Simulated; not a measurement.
# Cs2AuBr4, a composed functional: a self-consistent calculation at fixed positions

Program: an electronic-structure code (development build), plane waves with its own PAW datasets. The cell is a known structure type with other elements put in, at an estimated volume. It was generated, and needn't be a real material.

## Input

Lengths are in Å, energies in eV and positions fractional. Keys for the starting density, mixing and convergence are left out.

```yaml
crystal:
  lattice:
    - [7.596141, 0.0, 0.0]
    - [0.0, 7.596141, 0.0]
    - [0.0, 0.0, 4.792991]
  atoms:
    - { symbol: Cs, position: [0.0, 0.5, 0.5] }
    - { symbol: Cs, position: [0.5, 0.0, 0.5] }
    - { symbol: Au, position: [0.0, 0.0, 0.0] }
    - { symbol: Br, position: [0.221, 0.221, 0.0] }
    - { symbol: Br, position: [0.779, 0.221, 0.0] }
    - { symbol: Br, position: [0.779, 0.779, 0.0] }
    - { symbol: Br, position: [0.221, 0.779, 0.0] }
kpoints:
  mp_grid: { grid: [3, 3, 4], shift: [0.0, 0.0, 0.5] }
magnetization:
  spin_polarized: false
scf:
  occupations: { method: fermi_dirac }
  lower_state_search: "off"
hamiltonian:
  pseudopotentials: { kind: paw }
  xc:
    exchange: { pbe: { weight: 1.0, kappa: 1.022, mu: 0.1543 } }
    correlation: { pbe: { weight: 1.0, beta: 0.064 } }
basis:
  ecutwfc: 420
```

## Result

- Free energy: -35273.4334 eV per cell, -5039.0619 eV per atom (its zero depends on the PAW datasets)
- Energy extrapolated to zero smearing: -35273.3938 eV per cell
- Valence electrons: 65
- k-points at the start of the run: 6
- Spin: not polarised

Electrons near each atom are the smooth valence density's integral over a sphere (radii in Å: Cs 1.40, Au 1.40, Br 1.40). The spheres may overlap, only waves up to 11 Å⁻¹ are summed, and the values aren't ionic charges.

| Atom | Electrons |
|---|---|
| Cs 1 | 6.70 |
| Cs 2 | 6.70 |
| Au 3 | 18.19 |
| Br 4 | 6.22 |
| Br 5 | 6.22 |
| Br 6 | 6.22 |
| Br 7 | 6.22 |

Long-wave Fourier components of the smooth valence density, as its integral over the cell times exp(-iG·r), in electrons:

| h k l | d, Å | Re | Im |
|---|---|---|---|
| 0 1 0 | 7.596 | 21.9 | 0.00 |
| 1 0 0 | 7.596 | 21.9 | 0.00 |
| 1 1 0 | 5.371 | 4.45 | 0.00 |
| 1 -1 0 | 5.371 | 4.45 | 0.00 |
| 0 0 1 | 4.793 | 24.4 | 0.00 |
| 0 1 1 | 4.053 | 17.4 | 0.00 |
| 0 1 -1 | 4.053 | 17.4 | 0.00 |
| 1 0 1 | 4.053 | 17.4 | 0.00 |
| 1 0 -1 | 4.053 | 17.4 | 0.00 |
| 0 2 0 | 3.798 | 7.37 | 0.00 |
| 2 0 0 | 3.798 | 7.37 | 0.00 |
| 1 1 1 | 3.576 | 21.8 | 0.00 |
| 1 1 -1 | 3.576 | 21.8 | 0.00 |
| 1 -1 1 | 3.576 | 21.8 | 0.00 |

This state isn't known to be the ground state.
